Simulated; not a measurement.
# Ge4Pt4Se4, r2SCAN: a self-consistent calculation at fixed positions

Program: an electronic-structure code (development build), plane waves with its own PAW datasets. The cell matches entry 2106920 of the Crystallography Open Database, at 1.033 times its volume per atom.

## Input

Lengths are in Å, energies in eV and positions fractional. Keys for the starting density, mixing and convergence are left out.

```yaml
crystal:
  lattice:
    - [6.079879, 0.0, 0.0]
    - [0.0, 6.137494, 0.0]
    - [0.0, 0.0, 6.056631]
  atoms:
    - { symbol: Ge, position: [0.3833, 0.1364, 0.6168] }
    - { symbol: Ge, position: [0.6167, 0.8636, 0.1168] }
    - { symbol: Ge, position: [0.1167, 0.1364, 0.1168] }
    - { symbol: Ge, position: [0.8833, 0.8636, 0.6168] }
    - { symbol: Pt, position: [0.0086, 0.742, 0.0] }
    - { symbol: Pt, position: [0.9914, 0.258, 0.5] }
    - { symbol: Pt, position: [0.4914, 0.742, 0.5] }
    - { symbol: Pt, position: [0.5086, 0.258, 0.0] }
    - { symbol: Se, position: [0.6198, 0.3759, 0.382] }
    - { symbol: Se, position: [0.3802, 0.6241, 0.882] }
    - { symbol: Se, position: [0.8802, 0.3759, 0.882] }
    - { symbol: Se, position: [0.1198, 0.6241, 0.382] }
kpoints:
  mp_grid: { grid: [3, 3, 3], shift: [0.0, 0.5, 0.0] }
magnetization:
  spin_polarized: false
scf:
  occupations: { method: gaussian, width: 0.0302 }
  lower_state_search: "off"
hamiltonian:
  pseudopotentials: { kind: paw }
  xc: r2scan
basis:
  ecutwfc: 500
```

## Result

- Free energy: -89277.6439 eV per cell, -7439.8037 eV per atom (its zero depends on the PAW datasets)
- Energy extrapolated to zero smearing: -89277.6439 eV per cell
- Valence electrons: 192
- k-points at the start of the run: 8
- Spin: not polarised

Electrons near each atom are the smooth valence density's integral over a sphere (radii in Å: Ge 1.40, Pt 1.40, Se 1.40). The spheres may overlap, only waves up to 11 Å⁻¹ are summed, and the values aren't ionic charges.

| Atom | Electrons |
|---|---|
| Ge 1 | 12.90 |
| Ge 2 | 12.90 |
| Ge 3 | 12.90 |
| Ge 4 | 12.90 |
| Pt 5 | 17.22 |
| Pt 6 | 17.22 |
| Pt 7 | 17.22 |
| Pt 8 | 17.22 |
| Se 9 | 15.27 |
| Se 10 | 15.27 |
| Se 11 | 15.27 |
| Se 12 | 15.27 |

Long-wave Fourier components of the smooth valence density, as its integral over the cell times exp(-iG·r), in electrons:

| h k l | d, Å | Re | Im |
|---|---|---|---|
| 0 1 0 | 6.138 | -11.1 | 0.00 |
| 1 1 0 | 4.319 | 4.90 | 0.00 |
| 1 -1 0 | 4.319 | -4.90 | 0.00 |
| 1 1 1 | 3.517 | 0.71 | 13.9 |
| 1 1 -1 | 3.517 | -0.71 | 13.9 |
| 1 -1 1 | 3.517 | -0.71 | -13.9 |
| 1 -1 -1 | 3.517 | 0.71 | -13.9 |
| 0 2 0 | 3.069 | -49.3 | 0.00 |
| 2 0 0 | 3.040 | 50.7 | 0.00 |
| 0 0 2 | 3.028 | 51.7 | 5.08 |
| 1 2 0 | 2.740 | -52.2 | 0.00 |
| 1 -2 0 | 2.740 | 52.2 | 0.00 |
| 2 1 0 | 2.724 | -1.22 | 0.00 |
| 2 -1 0 | 2.724 | -1.22 | 0.00 |

This state isn't known to be the ground state.
